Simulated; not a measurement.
# GaNi2Hf, a composed functional: a self-consistent calculation at fixed positions

Program: an electronic-structure code (development build), plane waves with its own PAW datasets. The cell is a slab in vacuum. It was generated, and needn't be a real material.

## Input

Lengths are in Å, energies in eV and positions fractional. Keys for the starting density, mixing and convergence are left out.

```yaml
crystal:
  lattice:
    - [4.178726, 0.0, 0.0]
    - [-0.019094, -4.178305, 0.0]
    - [0.0, 0.0, 10.158013]
  atoms:
    - { symbol: Ga, position: [0.122527, 0.873488, 0.075338] }
    - { symbol: Ni, position: [0.63417, 0.872138, 0.215895] }
    - { symbol: Ni, position: [0.131834, 0.384275, 0.22325] }
    - { symbol: Hf, position: [0.628834, 0.382363, 0.072245] }
kpoints:
  mp_grid: { grid: [4, 4, 1], shift: [0.0, 0.0, 0.0] }
magnetization:
  spin_polarized: false
scf:
  occupations: { method: cold, width: 0.0836 }
  lower_state_search: "off"
hamiltonian:
  pseudopotentials: { kind: paw }
  xc: { exchange: { slater: 0.19, rpbe: 0.81 }, correlation: lda }
basis:
  ecutwfc: 420
```

## Result

- Free energy: -31264.6558 eV per cell, -7816.1640 eV per atom (its zero depends on the PAW datasets)
- Energy extrapolated to zero smearing: -31264.6508 eV per cell
- Valence electrons: 75
- k-points at the start of the run: 10
- Spin: not polarised

Electrons near each atom are the smooth valence density's integral over a sphere (radii in Å: Ga 1.40, Ni 1.38, Hf 1.40). The spheres may overlap, only waves up to 11 Å⁻¹ are summed, and the values aren't ionic charges.

| Atom | Electrons |
|---|---|
| Ga 1 | 12.20 |
| Ni 2 | 17.58 |
| Ni 3 | 17.51 |
| Hf 4 | 24.01 |

Long-wave Fourier components of the smooth valence density, as its integral over the cell times exp(-iG·r), in electrons:

| h k l | d, Å | Re | Im |
|---|---|---|---|
| 0 0 1 | 10.158 | 40.1 | -51.0 |
| 0 0 2 | 5.079 | -9.88 | -38.8 |
| 1 0 0 | 4.179 | -6.38 | 7.63 |
| 0 1 0 | 4.178 | -8.56 | -5.38 |
| 1 0 1 | 3.865 | -2.94 | 9.56 |
| 1 0 -1 | 3.865 | -9.35 | 4.56 |
| 0 1 1 | 3.864 | -8.31 | -0.70 |
| 0 1 -1 | 3.864 | -4.54 | -8.97 |
| 0 0 3 | 3.386 | -10.6 | -3.99 |
| 1 0 2 | 3.227 | 1.94 | 9.63 |
| 1 0 -2 | 3.227 | -10.2 | -0.81 |
| 0 1 2 | 3.227 | -6.41 | 0.84 |
| 0 1 -2 | 3.227 | -0.12 | -8.62 |
| 1 -1 0 | 2.961 | 1.25 | 0.87 |

This state isn't known to be the ground state.
